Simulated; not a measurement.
# Cl3BrBe2, a composed functional: a self-consistent calculation at fixed positions

Program: an electronic-structure code (development build), plane waves with its own PAW datasets. The cell is a crystal's, with a point defect. It was generated, and needn't be a real material.

## Input

Lengths are in Å, energies in eV and positions fractional. Keys for the starting density, mixing and convergence are left out.

```yaml
crystal:
  lattice:
    - [0.128738, 0.025756, 5.210504]
    - [5.458651, -0.103775, 0.130166]
    - [2.568673, 4.96566, -2.516006]
  atoms:
    - { symbol: Cl, position: [0.11474, 0.07891, 0.234864] }
    - { symbol: Cl, position: [0.883335, 0.908059, 0.797183] }
    - { symbol: Cl, position: [0.38927, 0.326406, 0.763495] }
    - { symbol: Br, position: [0.612194, 0.666111, 0.235955] }
    - { symbol: Be, position: [0.226691, 0.994077, 0.007092] }
    - { symbol: Be, position: [0.759467, 0.007697, 0.997874] }
kpoints:
  mp_grid: { grid: [3, 2, 2], shift: [0, 0, 0] }
magnetization:
  spin_polarized: false
scf:
  occupations: { method: cold, width: 0.2064 }
hamiltonian:
  pseudopotentials: { kind: paw }
  xc:
    exchange: pbe
    correlation: pbe
    exx: { coeff: 0.151, omega: 0.215 }
total_charge: -1
basis:
  ecutwfc: 420
```

## Result

The hybrid ran on the mesh above. Its free energy and density were then corrected to a 4×4×4 mesh, by adding the change that a PBE run showed between the two meshes.

- Free energy: -6210.1175 eV per cell, -1035.0196 eV per atom (its zero depends on the PAW datasets)
- Valence electrons: 33
- k-points at the start of the run: 8
- Spin: not polarised

Electrons near each atom are the smooth valence density's integral over a sphere (radii in Å: Cl 1.28, Br 1.40, Be 1.31). The spheres may overlap, only waves up to 11 Å⁻¹ are summed, and the values aren't ionic charges.

| Atom | Electrons |
|---|---|
| Cl 1 | 6.41 |
| Cl 2 | 6.47 |
| Cl 3 | 6.30 |
| Br 4 | 6.24 |
| Be 5 | 2.73 |
| Be 6 | 2.87 |

Long-wave Fourier components of the smooth valence density, as its integral over the cell times exp(-iG·r), in electrons:

| h k l | d, Å | Re | Im |
|---|---|---|---|
| 0 0 1 | 5.027 | 5.48 | 0.14 |
| 0 1 0 | 4.871 | 6.50 | -0.11 |
| 0 1 1 | 4.716 | 7.25 | 0.11 |
| 1 0 0 | 4.644 | 0.29 | -0.19 |
| 1 0 -1 | 4.602 | 1.45 | 1.26 |
| 1 1 0 | 3.860 | 1.34 | 0.61 |
| 1 -1 -1 | 3.676 | 1.17 | -0.24 |
| 1 1 -1 | 3.090 | 13.7 | 1.34 |
| 1 1 1 | 3.034 | -12.4 | 0.14 |
| 1 -1 0 | 3.016 | 13.0 | -0.63 |
| 1 -1 -2 | 2.921 | -11.3 | -0.60 |
| 0 1 -1 | 2.905 | -0.22 | 0.82 |
| 1 0 1 | 2.833 | 0.17 | -0.24 |
| 0 1 2 | 2.807 | -1.85 | 1.63 |

This state isn't known to be the ground state.
